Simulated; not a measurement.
# O2BiLi, a composed functional: a self-consistent calculation at fixed positions

Program: an electronic-structure code (development build), plane waves with its own PAW datasets. The cell is a known structure type with other elements put in, then strained and with its atoms displaced. It was generated, and needn't be a real material.

## Input

Lengths are in Å, energies in eV and positions fractional. Keys for the starting density, mixing and convergence are left out.

```yaml
crystal:
  lattice:
    - [3.148013, -0.021669, 0.012635]
    - [-1.592772, 2.79816, 0.004105]
    - [-1.559334, 0.959876, 5.274092]
  atoms:
    - { symbol: O, position: [0.265893, 0.76874, 0.710057] }
    - { symbol: O, position: [0.7553, 0.184186, 0.269696] }
    - { symbol: Bi, position: [0.415666, 0.465806, 0.52302] }
    - { symbol: Li, position: [0.958031, 0.008948, 0.987603] }
kpoints:
  mp_grid: { grid: [7, 7, 4], shift: [0.0, 0.0, 0.5] }
magnetization:
  spin_polarized: false
scf:
  occupations: { method: methfessel_paxton, width: 0.0346 }
  lower_state_search: "off"
hamiltonian:
  pseudopotentials: { kind: paw }
  xc: { exchange: pbe, correlation: pbe }
basis:
  ecutwfc: 420
```

## Result

- Free energy: -13733.2040 eV per cell, -3433.3010 eV per atom (its zero depends on the PAW datasets)
- Energy extrapolated to zero smearing: -13733.2040 eV per cell
- Valence electrons: 30
- k-points at the start of the run: 98
- Spin: not polarised

Electrons near each atom are the smooth valence density's integral over a sphere (radii in Å: O 0.95, Bi 1.40, Li 1.40). The spheres may overlap, only waves up to 11 Å⁻¹ are summed, and the values aren't ionic charges.

| Atom | Electrons |
|---|---|
| O 1 | 5.92 |
| O 2 | 5.73 |
| Bi 3 | 13.54 |
| Li 4 | 2.77 |

Long-wave Fourier components of the smooth valence density, as the integral over the cell of the density times exp(-iG·r), in electrons:

| h k l | d, Å | Re | Im |
|---|---|---|---|
| 0 0 1 | 5.277 | -11.3 | 1.67 |
| 0 1 0 | 2.741 | -3.03 | -1.30 |
| 1 -1 -1 | 2.715 | -5.04 | -2.48 |
| 1 0 0 | 2.690 | -4.69 | -2.97 |
| 0 0 2 | 2.638 | 0.61 | -2.69 |
| 0 1 1 | 2.635 | 0.44 | -1.22 |
| 1 -1 0 | 2.606 | 0.26 | 4.26 |
| 1 0 -1 | 2.568 | -0.95 | 5.42 |
| 0 1 -1 | 2.271 | 13.3 | 2.31 |
| 1 -1 -2 | 2.259 | 12.8 | 0.98 |
| 1 0 1 | 2.256 | 13.7 | 2.51 |
| 0 1 2 | 2.100 | -2.64 | 0.67 |
| 1 -1 1 | 2.083 | -0.77 | -0.60 |
| 1 0 -2 | 2.054 | 0.74 | -3.68 |

This state isn't known to be the ground state.
